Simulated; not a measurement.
# BiF3, r2SCAN: a self-consistent calculation at fixed positions

Program: an electronic-structure code (development build), plane waves with its own PAW datasets. The cell matches entry 7202529 of the Crystallography Open Database, at 1.032 times its volume per atom.

## Input

Lengths are in Å, energies in eV and positions fractional. Keys for the starting density, mixing and convergence are left out.

```yaml
crystal:
  lattice:
    - [0.0, 2.92287401, 2.92287401]
    - [2.92287401, 0.0, 2.92287401]
    - [2.92287401, 2.92287401, 0.0]
  atoms:
    - { symbol: Bi, position: [0.0, 0.0, 0.0] }
    - { symbol: F, position: [0.5, 0.5, 0.5] }
    - { symbol: F, position: [0.25, 0.25, 0.25] }
    - { symbol: F, position: [0.75, 0.75, 0.75] }
kpoints:
  mp_grid: { grid: [5, 5, 5], shift: [0.0, 0.0, 0.0] }
magnetization:
  spin_polarized: false
scf:
  occupations: { method: fermi_dirac, width: 0.089 }
  lower_state_search: "off"
hamiltonian:
  pseudopotentials: { kind: paw }
  xc: r2scan
basis:
  ecutwfc: 500
```

## Result

- Free energy: -14841.0754 eV per cell, -3710.2688 eV per atom (its zero depends on the PAW datasets)
- Energy extrapolated to zero smearing: -14841.0754 eV per cell
- Valence electrons: 36
- k-points at the start of the run: 10
- Spin: not polarised

Electrons near each atom are the smooth valence density's integral over a sphere (radii in Å: Bi 1.40, F 0.96). The spheres may overlap, only waves up to 11 Å⁻¹ are summed, and the values aren't ionic charges.

| Atom | Electrons |
|---|---|
| Bi 1 | 12.21 |
| F 2 | 6.69 |
| F 3 | 6.71 |
| F 4 | 6.71 |

Long-wave Fourier components of the smooth valence density, as its integral over the cell times exp(-iG·r), in electrons:

| h k l | d, Å | Re | Im |
|---|---|---|---|
| 0 0 1 | 3.375 | 2.74 | 0.00 |
| 0 1 0 | 3.375 | 2.74 | 0.00 |
| 1 0 0 | 3.375 | 2.74 | 0.00 |
| 1 1 1 | 3.375 | 2.74 | 0.00 |
| 0 1 1 | 2.923 | 2.20 | 0.00 |
| 1 0 1 | 2.923 | 2.20 | 0.00 |
| 1 1 0 | 2.923 | 2.20 | 0.00 |
| 0 1 -1 | 2.067 | 17.2 | 0.00 |
| 1 0 -1 | 2.067 | 17.2 | 0.00 |
| 1 1 2 | 2.067 | 17.2 | 0.00 |
| 1 2 1 | 2.067 | 17.2 | 0.00 |
| 1 -1 0 | 2.067 | 17.2 | 0.00 |
| 2 1 1 | 2.067 | 17.2 | 0.00 |
| 0 1 2 | 1.763 | 0.11 | 0.00 |

This state isn't known to be the ground state.
